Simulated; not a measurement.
# Li4O12Bi4, PBE: a self-consistent calculation at fixed positions

Program: an electronic-structure code (development build), plane waves with its own PAW datasets. The cell is a slab in vacuum. It was generated, and needn't be a real material.

## Input

Lengths are in Å, energies in eV and positions fractional. Keys for the starting density, mixing and convergence are left out.

```yaml
crystal:
  lattice:
    - [5.474159, 0.0, 0.0]
    - [-0.056293, 5.26178, 0.0]
    - [0.0, 0.0, 18.321443]
  atoms:
    - { symbol: Li, position: [0.886928, 0.406129, 0.174653] }
    - { symbol: Li, position: [0.381211, 0.933226, 0.382203] }
    - { symbol: Li, position: [0.356514, 0.891376, 0.166248] }
    - { symbol: Li, position: [0.882223, 0.388015, 0.387678] }
    - { symbol: O, position: [0.654644, 0.164774, 0.072091] }
    - { symbol: O, position: [0.153068, 0.687199, 0.296091] }
    - { symbol: O, position: [0.107204, 0.546603, 0.042518] }
    - { symbol: O, position: [0.589056, 0.123173, 0.265259] }
    - { symbol: Bi, position: [0.858294, 0.880262, 0.063321] }
    - { symbol: Bi, position: [0.383474, 0.421294, 0.280568] }
    - { symbol: O, position: [0.156927, 0.067973, 0.058562] }
    - { symbol: O, position: [0.645116, 0.618902, 0.283068] }
    - { symbol: O, position: [0.331512, 0.413139, 0.167903] }
    - { symbol: O, position: [0.826914, 0.943553, 0.381341] }
    - { symbol: O, position: [0.569872, 0.672063, 0.05956] }
    - { symbol: O, position: [0.082032, 0.175961, 0.280174] }
    - { symbol: O, position: [0.891458, 0.867348, 0.169423] }
    - { symbol: O, position: [0.412955, 0.405909, 0.395341] }
    - { symbol: Bi, position: [0.344225, 0.38221, 0.064068] }
    - { symbol: Bi, position: [0.863284, 0.901571, 0.283025] }
kpoints:
  mp_grid: { grid: [4, 4, 1], shift: [0.0, 0.0, 0.0] }
magnetization:
  spin_polarized: false
scf:
  occupations: { method: fermi_dirac }
  lower_state_search: "off"
hamiltonian:
  pseudopotentials: { kind: paw }
  xc: pbe
basis:
  ecutwfc: 420
```

## Result

- Free energy: -57190.8336 eV per cell, -2859.5417 eV per atom (its zero depends on the PAW datasets)
- Energy extrapolated to zero smearing: -57190.7227 eV per cell
- Valence electrons: 144
- k-points at the start of the run: 10
- Spin: not polarised

Electrons near each atom are the smooth valence density's integral over a sphere (radii in Å: Li 1.40, O 0.95, Bi 1.40). The spheres may overlap, only waves up to 11 Å⁻¹ are summed, and the values aren't ionic charges.

| Atom | Electrons |
|---|---|
| Li 1 | 2.40 |
| Li 2 | 2.35 |
| Li 3 | 2.39 |
| Li 4 | 2.31 |
| O 5 | 5.80 |
| O 6 | 5.85 |
| O 7 | 6.09 |
| O 8 | 5.86 |
| Bi 9 | 13.76 |
| Bi 10 | 14.02 |
| O 11 | 5.85 |
| O 12 | 6.04 |
| O 13 | 5.82 |
| O 14 | 5.73 |
| O 15 | 5.83 |
| O 16 | 5.84 |
| O 17 | 5.78 |
| O 18 | 5.49 |
| Bi 19 | 14.61 |
| Bi 20 | 14.31 |

Long-wave Fourier components of the smooth valence density, as the integral over the cell of the density times exp(-iG·r), in electrons:

| h k l | d, Å | Re | Im |
|---|---|---|---|
| 0 0 1 | 18.321 | 33.8 | -99.2 |
| 0 0 2 | 9.161 | -16.8 | -13.3 |
| 0 0 3 | 6.107 | 37.6 | -17.0 |
| 1 0 0 | 5.474 | -1.35 | -0.29 |
| 0 1 0 | 5.262 | -0.74 | 0.45 |
| 1 0 1 | 5.245 | 3.81 | -2.51 |
| 1 0 -1 | 5.245 | 1.13 | -5.32 |
| 0 1 1 | 5.057 | -0.15 | 0.46 |
| 0 1 -1 | 5.057 | -1.24 | 1.06 |
| 1 0 2 | 4.699 | -2.70 | -4.38 |
| 1 0 -2 | 4.699 | 3.62 | -1.74 |
| 0 0 4 | 4.580 | 10.3 | -54.3 |
| 0 1 2 | 4.563 | -1.73 | -1.34 |
| 0 1 -2 | 4.563 | -0.46 | -1.06 |

This state isn't known to be the ground state.
